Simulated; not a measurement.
# La2Zn2Sn2, r2SCAN: a self-consistent calculation at fixed positions

Program: an electronic-structure code (development build), plane waves with its own PAW datasets. The cell is a known structure type with other elements put in, at an estimated volume. It was generated, and needn't be a real material.

## Input

Lengths are in Å, energies in eV and positions fractional. Keys for the starting density, mixing and convergence are left out.

```yaml
crystal:
  lattice:
    - [2.40417, 4.164142, 0.0]
    - [-2.40417, 4.164142, 0.0]
    - [0.0, 0.0, 7.732231]
  atoms:
    - { symbol: La, position: [0.0, 0.0, 0.25] }
    - { symbol: La, position: [0.0, 0.0, 0.75] }
    - { symbol: Zn, position: [0.3333, 0.3334, 0.0619] }
    - { symbol: Zn, position: [0.6666, 0.6667, 0.5619] }
    - { symbol: Sn, position: [0.3333, 0.3334, 0.4778] }
    - { symbol: Sn, position: [0.6666, 0.6667, 0.9778] }
kpoints:
  mp_grid: { grid: [4, 4, 3], shift: [0.0, 0.0, 0.0] }
magnetization:
  spin_polarized: false
scf:
  occupations: { method: fermi_dirac }
  lower_state_search: "off"
hamiltonian:
  pseudopotentials: { kind: paw }
  xc: r2scan
basis:
  ecutwfc: 500
```

## Result

- Free energy: -31261.7749 eV per cell, -5210.2958 eV per atom (its zero depends on the PAW datasets)
- Energy extrapolated to zero smearing: -31261.7011 eV per cell
- Valence electrons: 74
- k-points at the start of the run: 17
- Spin: not polarised

Electrons near each atom are the smooth valence density's integral over a sphere (radii in Å: La 1.40, Zn 1.40, Sn 1.40). The spheres may overlap, only waves up to 11 Å⁻¹ are summed, and the values aren't ionic charges.

| Atom | Electrons |
|---|---|
| La 1 | 8.23 |
| La 2 | 8.23 |
| Zn 3 | 11.23 |
| Zn 4 | 11.23 |
| Sn 5 | 12.33 |
| Sn 6 | 12.33 |

Long-wave Fourier components of the smooth valence density, as its integral over the cell times exp(-iG·r), in electrons:

| h k l | d, Å | Re | Im |
|---|---|---|---|
| 0 1 0 | 4.164 | -7.80 | 0.01 |
| 1 0 0 | 4.164 | -7.80 | -0.01 |
| 1 1 0 | 4.164 | -7.78 | 0.00 |
| 0 0 2 | 3.866 | 21.3 | -8.01 |
| 0 1 1 | 3.666 | -8.45 | 1.45 |
| 0 1 -1 | 3.666 | 8.45 | 1.44 |
| 1 0 1 | 3.666 | -8.45 | 1.44 |
| 1 0 -1 | 3.666 | 8.45 | 1.45 |
| 1 1 1 | 3.666 | 8.45 | -1.45 |
| 1 1 -1 | 3.666 | -8.45 | -1.45 |
| 0 1 2 | 2.833 | -20.3 | 3.60 |
| 0 1 -2 | 2.833 | -20.3 | -3.60 |
| 1 0 2 | 2.833 | -20.3 | 3.60 |
| 1 0 -2 | 2.833 | -20.3 | -3.60 |

This state isn't known to be the ground state.
